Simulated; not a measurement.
# Mg2Sb2Sr, PBE: a self-consistent calculation at fixed positions

Program: an electronic-structure code (development build), plane waves with its own PAW datasets. The cell is strained, with displaced atoms. It was generated, and needn't be a real material.

## Input

Lengths are in Å, energies in eV and positions fractional. Keys for the starting density, mixing and convergence are left out.

```yaml
crystal:
  lattice:
    - [4.690674, 0.059639, 0.052208]
    - [-2.293688, 4.167716, -0.067079]
    - [0.086976, -0.078823, 7.749755]
  atoms:
    - { symbol: Mg, position: [0.273387, 0.651464, 0.629607] }
    - { symbol: Mg, position: [0.697206, 0.360532, 0.340848] }
    - { symbol: Sb, position: [0.357193, 0.679825, 0.236144] }
    - { symbol: Sb, position: [0.713052, 0.282802, 0.7542] }
    - { symbol: Sr, position: [0.08995, 0.070391, 0.02619] }
kpoints:
  mp_grid: { grid: [4, 4, 3], shift: [0.0, 0.0, 0.0] }
magnetization:
  spin_polarized: false
scf:
  occupations: { method: fermi_dirac }
  lower_state_search: "off"
hamiltonian:
  pseudopotentials: { kind: paw }
  xc: pbe
basis:
  ecutwfc: 420
```

## Result

- Free energy: -20363.5802 eV per cell, -4072.7160 eV per atom (its zero depends on the PAW datasets)
- Energy extrapolated to zero smearing: -20363.5757 eV per cell
- Valence electrons: 60
- k-points at the start of the run: 26
- Spin: not polarised

Electrons near each atom are the smooth valence density's integral over a sphere (radii in Å: Mg 1.40, Sb 1.40, Sr 1.40). The spheres may overlap, only waves up to 11 Å⁻¹ are summed, and the values aren't ionic charges.

| Atom | Electrons |
|---|---|
| Mg 1 | 8.89 |
| Mg 2 | 8.85 |
| Sb 3 | 13.31 |
| Sb 4 | 13.25 |
| Sr 5 | 8.08 |

Long-wave Fourier components of the smooth valence density, as its integral over the cell times exp(-iG·r), in electrons:

| h k l | d, Å | Re | Im |
|---|---|---|---|
| 0 0 1 | 7.747 | -1.33 | -2.34 |
| 0 1 0 | 4.196 | -11.2 | -3.23 |
| 1 0 0 | 4.138 | -8.02 | -1.55 |
| 1 -1 0 | 4.050 | -18.6 | 3.23 |
| 0 0 2 | 3.874 | -19.4 | -3.94 |
| 0 1 -1 | 3.721 | 0.55 | -5.36 |
| 1 0 1 | 3.665 | -0.98 | 2.41 |
| 0 1 1 | 3.658 | 19.9 | -0.58 |
| 1 0 -1 | 3.635 | 13.2 | -6.73 |
| 1 -1 1 | 3.633 | 14.9 | -6.48 |
| 1 -1 -1 | 3.546 | 6.60 | 6.18 |
| 0 1 -2 | 2.876 | -0.42 | 1.61 |
| 1 0 2 | 2.842 | -3.46 | -7.64 |
| 1 -1 2 | 2.841 | 28.6 | -1.66 |

This state isn't known to be the ground state.
